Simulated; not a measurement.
# La5Br8, r2SCAN: a self-consistent calculation at fixed positions

Program: an electronic-structure code (development build), plane waves with its own PAW datasets. The cell is a known structure type with other elements put in, then strained and with its atoms displaced. It was generated, and needn't be a real material.

## Input

Lengths are in Å, energies in eV and positions fractional. Keys for the starting density, mixing and convergence are left out.

```yaml
crystal:
  lattice:
    - [-0.000151, 3.933815, 0.000931]
    - [1.237381, -1.964586, 10.013482]
    - [10.63484, -1.967316, 0.000204]
  atoms:
    - { symbol: La, position: [0.464365, 0.628331, 0.38535] }
    - { symbol: La, position: [0.514775, 0.347286, 0.591766] }
    - { symbol: Br, position: [0.924995, 0.146353, 0.757956] }
    - { symbol: Br, position: [0.990736, 0.865147, 0.22978] }
    - { symbol: Br, position: [0.65085, 0.200129, 0.10117] }
    - { symbol: Br, position: [0.367605, 0.815794, 0.897897] }
    - { symbol: La, position: [0.005841, 0.006492, 0.992307] }
    - { symbol: Br, position: [0.291486, 0.513137, 0.163045] }
    - { symbol: Br, position: [0.690015, 0.515053, 0.825547] }
    - { symbol: Br, position: [0.299382, 0.174796, 0.428156] }
    - { symbol: Br, position: [0.704434, 0.867486, 0.552212] }
    - { symbol: La, position: [0.815818, 0.337561, 0.334996] }
    - { symbol: La, position: [0.146654, 0.661594, 0.692348] }
kpoints:
  mp_grid: { grid: [5, 2, 2], shift: [0.5, 0.5, 0.0] }
magnetization:
  spin_polarized: false
scf:
  occupations: { method: fermi_dirac, width: 0.0491 }
  lower_state_search: "off"
hamiltonian:
  pseudopotentials: { kind: paw }
  xc: r2scan
basis:
  ecutwfc: 500
```

## Result

- Free energy: -53686.9487 eV per cell, -4129.7653 eV per atom (its zero depends on the PAW datasets)
- Energy extrapolated to zero smearing: -53686.9124 eV per cell
- Valence electrons: 111
- k-points at the start of the run: 10
- Spin: not polarised

Electrons near each atom are the smooth valence density's integral over a sphere (radii in Å: La 1.40, Br 1.40). The spheres may overlap, only waves up to 11 Å⁻¹ are summed, and the values aren't ionic charges.

| Atom | Electrons |
|---|---|
| La 1 | 8.25 |
| La 2 | 8.38 |
| Br 3 | 6.20 |
| Br 4 | 6.16 |
| Br 5 | 6.15 |
| Br 6 | 6.21 |
| La 7 | 8.23 |
| Br 8 | 6.19 |
| Br 9 | 6.27 |
| Br 10 | 6.42 |
| Br 11 | 6.12 |
| La 12 | 8.42 |
| La 13 | 8.30 |

Long-wave Fourier components of the smooth valence density, as its integral over the cell times exp(-iG·r), in electrons:

| h k l | d, Å | Re | Im |
|---|---|---|---|
| 0 0 1 | 10.554 | -8.62 | -0.44 |
| 0 1 0 | 10.014 | -5.85 | -1.77 |
| 0 1 1 | 7.755 | 7.47 | 4.80 |
| 0 1 -1 | 6.857 | 20.1 | 2.03 |
| 0 0 2 | 5.277 | -2.82 | 2.55 |
| 0 2 0 | 5.007 | -4.77 | -0.79 |
| 0 1 2 | 4.924 | 10.3 | -5.00 |
| 0 2 1 | 4.755 | 18.9 | -2.92 |
| 0 1 -2 | 4.449 | 14.7 | -2.30 |
| 0 2 -1 | 4.323 | 6.89 | -2.66 |
| 0 2 2 | 3.877 | 5.66 | 4.70 |
| 1 0 0 | 3.813 | -2.17 | 2.10 |
| 1 -1 -1 | 3.813 | -4.84 | 2.90 |
| 1 0 -1 | 3.782 | 9.47 | -2.04 |

This state isn't known to be the ground state.
